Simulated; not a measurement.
# O2H2Ca, B3LYP: a self-consistent calculation at fixed positions

Program: an electronic-structure code (development build), plane waves with its own PAW datasets. The cell is strained, with displaced atoms. It was generated, and needn't be a real material.

## Input

Lengths are in Å, energies in eV and positions fractional. Keys for the starting density, mixing and convergence are left out.

```yaml
crystal:
  lattice:
    - [3.502122, 0.022892, 0.013996]
    - [-1.731235, 3.170536, -0.009349]
    - [0.019152, -0.003715, 4.947235]
  atoms:
    - { symbol: O, position: [0.3203, 0.646677, 0.762368] }
    - { symbol: O, position: [0.64197, 0.335829, 0.226631] }
    - { symbol: H, position: [0.330962, 0.667765, 0.583622] }
    - { symbol: H, position: [0.680093, 0.320756, 0.4234] }
    - { symbol: Ca, position: [0.002126, 0.009258, 0.005269] }
kpoints:
  mp_grid: { grid: [4, 4, 2], shift: [0, 0, 0] }
magnetization:
  spin_polarized: false
scf:
  occupations: { method: methfessel_paxton, width: 0.0117 }
hamiltonian:
  pseudopotentials: { kind: paw }
  xc: b3lyp
basis:
  ecutwfc: 420
```

## Result

The hybrid ran on the mesh above. Its free energy and density were then corrected to a 6×6×4 mesh, by adding the change that a BLYP run showed between the two meshes.

- Free energy: -2998.5891 eV per cell, -599.7178 eV per atom (its zero depends on the PAW datasets)
- Valence electrons: 24
- k-points at the start of the run: 20
- Spin: not polarised

Electrons near each atom are the smooth valence density's integral over a sphere (radii in Å: O 0.95, H 0.66, Ca 1.40). The spheres may overlap, only waves up to 11 Å⁻¹ are summed, and the values aren't ionic charges.

| Atom | Electrons |
|---|---|
| O 1 | 5.96 |
| O 2 | 5.87 |
| H 3 | 1.30 |
| H 4 | 1.00 |
| Ca 5 | 8.56 |

Long-wave Fourier components of the smooth valence density, as its integral over the cell times exp(-iG·r), in electrons:

| h k l | d, Å | Re | Im |
|---|---|---|---|
| 0 0 1 | 4.947 | 7.66 | -0.15 |
| 0 1 0 | 3.182 | 0.05 | -0.63 |
| 1 0 0 | 3.085 | 0.35 | -0.67 |
| 1 -1 0 | 3.052 | 1.37 | 0.07 |
| 0 1 -1 | 2.678 | 12.4 | 0.06 |
| 0 1 1 | 2.674 | -2.42 | -1.16 |
| 1 0 1 | 2.625 | 12.3 | 0.74 |
| 1 0 -1 | 2.610 | -2.48 | -0.50 |
| 1 -1 1 | 2.606 | -2.81 | -0.73 |
| 1 -1 -1 | 2.588 | 12.9 | 0.57 |
| 0 0 2 | 2.474 | -2.68 | -0.88 |
| 0 1 -2 | 1.954 | 7.23 | -0.09 |
| 0 1 2 | 1.951 | 5.94 | -0.17 |
| 1 0 2 | 1.936 | 6.90 | 0.56 |

This state isn't known to be the ground state.
